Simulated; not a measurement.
# Zr7Os7, PBE: a self-consistent calculation at fixed positions

Program: an electronic-structure code (development build), plane waves with its own PAW datasets. The cell is a slab in vacuum. It was generated, and needn't be a real material.

## Input

Lengths are in Å, energies in eV and positions fractional. Keys for the starting density, mixing and convergence are left out.

```yaml
crystal:
  lattice:
    - [3.182162, 0.0, 0.0]
    - [-0.068474, 3.158678, 0.0]
    - [0.0, 0.0, 30.613234]
  atoms:
    - { symbol: Zr, position: [0.499672, 0.497542, 0.02053] }
    - { symbol: Zr, position: [0.513919, 0.43965, 0.125049] }
    - { symbol: Zr, position: [0.543791, 0.502356, 0.233964] }
    - { symbol: Zr, position: [0.549397, 0.453616, 0.336699] }
    - { symbol: Zr, position: [0.492206, 0.44397, 0.44172] }
    - { symbol: Zr, position: [0.546779, 0.489319, 0.545702] }
    - { symbol: Zr, position: [0.543056, 0.439585, 0.646585] }
    - { symbol: Os, position: [0.997881, 0.027492, 0.07604] }
    - { symbol: Os, position: [0.99126, 0.983641, 0.176645] }
    - { symbol: Os, position: [0.027581, 0.981028, 0.284052] }
    - { symbol: Os, position: [0.016422, 0.98194, 0.388898] }
    - { symbol: Os, position: [0.071658, 0.909475, 0.495657] }
    - { symbol: Os, position: [0.020004, 0.928623, 0.59767] }
    - { symbol: Os, position: [0.028613, 0.936362, 0.698654] }
kpoints:
  mp_grid: { grid: [6, 6, 1], shift: [0.5, 0.0, 0.0] }
magnetization:
  spin_polarized: false
scf:
  occupations: { method: gaussian, width: 0.297 }
  lower_state_search: "off"
hamiltonian:
  pseudopotentials: { kind: paw }
  xc: pbe
basis:
  ecutwfc: 420
```

## Result

- Free energy: -108979.4345 eV per cell, -7784.2453 eV per atom (its zero depends on the PAW datasets)
- Energy extrapolated to zero smearing: -108979.2936 eV per cell
- Valence electrons: 196
- k-points at the start of the run: 18
- Spin: not polarised

Electrons near each atom are the smooth valence density's integral over a sphere (radii in Å: Zr 1.40, Os 1.40). The spheres may overlap, only waves up to 11 Å⁻¹ are summed, and the values aren't ionic charges.

| Atom | Electrons |
|---|---|
| Zr 1 | 10.12 |
| Zr 2 | 10.64 |
| Zr 3 | 10.45 |
| Zr 4 | 10.50 |
| Zr 5 | 10.49 |
| Zr 6 | 10.63 |
| Zr 7 | 10.56 |
| Os 8 | 15.11 |
| Os 9 | 15.02 |
| Os 10 | 15.12 |
| Os 11 | 15.08 |
| Os 12 | 15.15 |
| Os 13 | 15.18 |
| Os 14 | 14.67 |

Long-wave Fourier components of the smooth valence density, as its integral over the cell times exp(-iG·r), in electrons:

| h k l | d, Å | Re | Im |
|---|---|---|---|
| 0 0 1 | 30.613 | -42.8 | -46.9 |
| 0 0 2 | 15.307 | 6.17 | -43.0 |
| 0 0 3 | 10.204 | 13.5 | -7.92 |
| 0 0 4 | 7.653 | -7.10 | -2.79 |
| 0 0 5 | 6.123 | -8.85 | -11.8 |
| 0 0 6 | 5.102 | 3.72 | -9.49 |
| 0 0 7 | 4.373 | 4.14 | 1.04 |
| 0 0 8 | 3.827 | -2.72 | -2.71 |
| 0 0 9 | 3.401 | -17.4 | -7.12 |
| 1 0 0 | 3.181 | 22.7 | -1.61 |
| 1 0 1 | 3.164 | -6.35 | 2.21 |
| 1 0 -1 | 3.164 | -10.9 | 6.27 |
| 0 1 0 | 3.159 | 20.9 | 5.44 |
| 0 1 1 | 3.142 | -12.9 | -12.1 |

This state isn't known to be the ground state.
